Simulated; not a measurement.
# O6Pb2Tb, r2SCAN: a self-consistent calculation at fixed positions

Program: an electronic-structure code (development build), plane waves with its own PAW datasets. The cell is a known structure type with other elements put in, then strained and with its atoms displaced. It was generated, and needn't be a real material.

## Input

Lengths are in Å, energies in eV and positions fractional. Keys for the starting density, mixing and convergence are left out.

```yaml
crystal:
  lattice:
    - [2.198806, 3.592734, -0.097229]
    - [-1.961514, 3.455733, -0.047774]
    - [-0.121039, -0.204895, 10.033878]
  atoms:
    - { symbol: O, position: [0.656171, 0.663639, 0.65537] }
    - { symbol: O, position: [0.321545, 0.325302, 0.336498] }
    - { symbol: O, position: [0.655171, 0.665056, 0.934065] }
    - { symbol: O, position: [0.341527, 0.329007, 0.061227] }
    - { symbol: Pb, position: [0.660119, 0.673785, 0.357385] }
    - { symbol: Pb, position: [0.314394, 0.352754, 0.638578] }
    - { symbol: O, position: [0.001275, 0.010367, 0.210361] }
    - { symbol: O, position: [0.998126, 0.007238, 0.788826] }
    - { symbol: Tb, position: [0.001667, 0.998944, 0.997156] }
kpoints:
  mp_grid: { grid: [5, 5, 2], shift: [0.0, 0.0, 0.0] }
magnetization:
  spin_polarized: false
scf:
  occupations: { method: fermi_dirac, width: 0.0887 }
  lower_state_search: standard
hamiltonian:
  pseudopotentials: { kind: paw }
  xc: r2scan
basis:
  ecutwfc: 500
```

## Result

- Free energy: -37195.5275 eV per cell, -4132.8364 eV per atom (its zero depends on the PAW datasets)
- Energy extrapolated to zero smearing: -37195.3650 eV per cell
- Valence electrons: 83
- k-points at the start of the run: 26
- Spin: not polarised

Electrons near each atom are the smooth valence density's integral over a sphere (radii in Å: O 0.95, Pb 1.40, Tb 1.40). The spheres may overlap, only waves up to 11 Å⁻¹ are summed, and the values aren't ionic charges.

| Atom | Electrons |
|---|---|
| O 1 | 5.47 |
| O 2 | 5.46 |
| O 3 | 5.42 |
| O 4 | 5.42 |
| Pb 5 | 11.76 |
| Pb 6 | 11.76 |
| O 7 | 5.45 |
| O 8 | 5.47 |
| Tb 9 | 16.85 |

Long-wave Fourier components of the smooth valence density, as its integral over the cell times exp(-iG·r), in electrons:

| h k l | d, Å | Re | Im |
|---|---|---|---|
| 0 0 1 | 10.026 | 8.86 | 0.12 |
| 0 0 2 | 5.013 | 4.44 | 0.38 |
| 1 0 0 | 3.683 | 4.45 | -1.18 |
| 1 1 0 | 3.516 | 4.49 | -1.22 |
| 1 0 -1 | 3.503 | 16.7 | -0.38 |
| 0 1 0 | 3.477 | 3.84 | 0.03 |
| 1 0 1 | 3.413 | 18.7 | 0.99 |
| 1 1 -1 | 3.360 | 19.7 | -1.07 |
| 0 0 3 | 3.342 | 33.2 | 2.03 |
| 0 1 -1 | 3.286 | 18.1 | 0.27 |
| 0 1 1 | 3.284 | 18.6 | -1.43 |
| 1 1 1 | 3.278 | 17.6 | 1.20 |
| 1 0 -2 | 3.027 | 14.7 | 0.12 |
| 1 1 -2 | 2.934 | -7.05 | 0.77 |

This state isn't known to be the ground state.
